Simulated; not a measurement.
# BeF4, PBE: a self-consistent calculation at fixed positions

Program: an electronic-structure code (development build), plane waves with its own PAW datasets. The cell is a known structure type with other elements put in, then strained and with its atoms displaced. It was generated, and needn't be a real material.

## Input

Lengths are in Å, energies in eV and positions fractional. Keys for the starting density, mixing and convergence are left out.

```yaml
crystal:
  lattice:
    - [0.000102, 3.846058, 0.000449]
    - [3.845073, 0.000102, -0.000526]
    - [1.923111, 1.922634, -3.828283]
  atoms:
    - { symbol: Be, position: [0.009363, 0.997239, 0.022389] }
    - { symbol: F, position: [0.496037, 0.9871, 0.016141] }
    - { symbol: F, position: [0.988321, 0.472538, 0.019423] }
    - { symbol: F, position: [0.231322, 0.219675, 0.56868] }
    - { symbol: F, position: [0.761135, 0.757304, 0.460289] }
kpoints:
  mp_grid: { grid: [5, 5, 5], shift: [0.0, 0.0, 0.5] }
magnetization:
  spin_polarized: false
scf:
  occupations: { method: fermi_dirac }
  lower_state_search: "off"
hamiltonian:
  pseudopotentials: { kind: paw }
  xc: pbe
basis:
  ecutwfc: 420
```

## Result

- Free energy: -3321.8588 eV per cell, -664.3718 eV per atom (its zero depends on the PAW datasets)
- Energy extrapolated to zero smearing: -3321.7033 eV per cell
- Valence electrons: 30
- k-points at the start of the run: 63
- Spin: not polarised

Electrons near each atom are the smooth valence density's integral over a sphere (radii in Å: Be 1.31, F 0.96). The spheres may overlap, only waves up to 11 Å⁻¹ are summed, and the values aren't ionic charges.

| Atom | Electrons |
|---|---|
| Be 1 | 2.85 |
| F 2 | 6.52 |
| F 3 | 6.52 |
| F 4 | 6.47 |
| F 5 | 6.49 |

Long-wave Fourier components of the smooth valence density, as its integral over the cell times exp(-iG·r), in electrons:

| h k l | d, Å | Re | Im |
|---|---|---|---|
| 0 0 1 | 3.828 | 1.34 | -0.41 |
| 1 0 0 | 3.437 | 1.57 | 0.27 |
| 1 0 1 | 3.437 | 3.30 | -0.15 |
| 0 1 1 | 3.437 | 3.03 | -0.55 |
| 0 1 0 | 3.436 | 1.93 | -0.42 |
| 1 1 1 | 2.719 | 0.22 | -0.68 |
| 1 -1 0 | 2.719 | 0.29 | 0.28 |
| 1 -1 -1 | 2.217 | -16.8 | -0.62 |
| 1 1 2 | 2.217 | -16.2 | 1.00 |
| 1 1 0 | 2.217 | -16.8 | -2.35 |
| 1 -1 1 | 2.216 | -16.4 | 2.73 |
| 1 0 -1 | 2.127 | -3.50 | -0.12 |
| 0 1 2 | 2.127 | -4.41 | 0.24 |
| 1 0 2 | 2.126 | -4.52 | 0.73 |

This state isn't known to be the ground state.
